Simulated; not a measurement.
# Y2, r2SCAN: a self-consistent calculation at fixed positions

Program: an electronic-structure code (development build), plane waves with its own PAW datasets. The cell matches entry 9010984 of the Crystallography Open Database, at 0.980 times its volume per atom.

## Input

Lengths are in Å, energies in eV and positions fractional. Keys for the starting density, mixing and convergence are left out.

```yaml
crystal:
  lattice:
    - [3.62337026, 0.0, 0.0]
    - [-1.81168513, 3.13792964, 0.0]
    - [0.0, 0.0, 5.69284576]
  atoms:
    - { symbol: "Y", position: [0.33333, 0.66667, 0.25] }
    - { symbol: "Y", position: [0.66666, 0.33333, 0.75] }
kpoints:
  mp_grid: { grid: [6, 6, 3], shift: [0.0, 0.0, 0.0] }
magnetization:
  spin_polarized: false
scf:
  occupations: { method: fermi_dirac }
  lower_state_search: "off"
hamiltonian:
  pseudopotentials: { kind: paw }
  xc: r2scan
basis:
  ecutwfc: 500
```

## Result

- Free energy: -7719.4619 eV per cell, -3859.7310 eV per atom (its zero depends on the PAW datasets)
- Energy extrapolated to zero smearing: -7719.4063 eV per cell
- Valence electrons: 22
- k-points at the start of the run: 14
- Spin: not polarised

Electrons near each atom are the smooth valence density's integral over a sphere (radii in Å: Y 1.40). The spheres may overlap, only waves up to 11 Å⁻¹ are summed, and the values aren't ionic charges.

| Atom | Electrons |
|---|---|
| Y 1 | 8.84 |
| Y 2 | 8.84 |

Long-wave Fourier components of the smooth valence density, as its integral over the cell times exp(-iG·r), in electrons:

| h k l | d, Å | Re | Im |
|---|---|---|---|
| 1 0 0 | 3.138 | -5.43 | 0.00 |
| 1 -1 0 | 3.138 | -5.43 | 0.00 |
| 0 1 0 | 3.138 | -5.43 | 0.00 |
| 0 0 2 | 2.846 | -9.70 | 0.00 |
| 1 0 1 | 2.748 | -8.06 | 0.00 |
| 1 0 -1 | 2.748 | 8.06 | 0.00 |
| 0 1 1 | 2.748 | 8.06 | 0.00 |
| 0 1 -1 | 2.748 | -8.06 | 0.00 |
| 1 -1 1 | 2.748 | 8.06 | 0.00 |
| 1 -1 -1 | 2.748 | -8.06 | 0.00 |
| 0 1 2 | 2.108 | 3.27 | 0.00 |
| 0 1 -2 | 2.108 | 3.27 | 0.00 |
| 1 0 2 | 2.108 | 3.27 | 0.00 |
| 1 0 -2 | 2.108 | 3.27 | 0.00 |

This state isn't known to be the ground state.
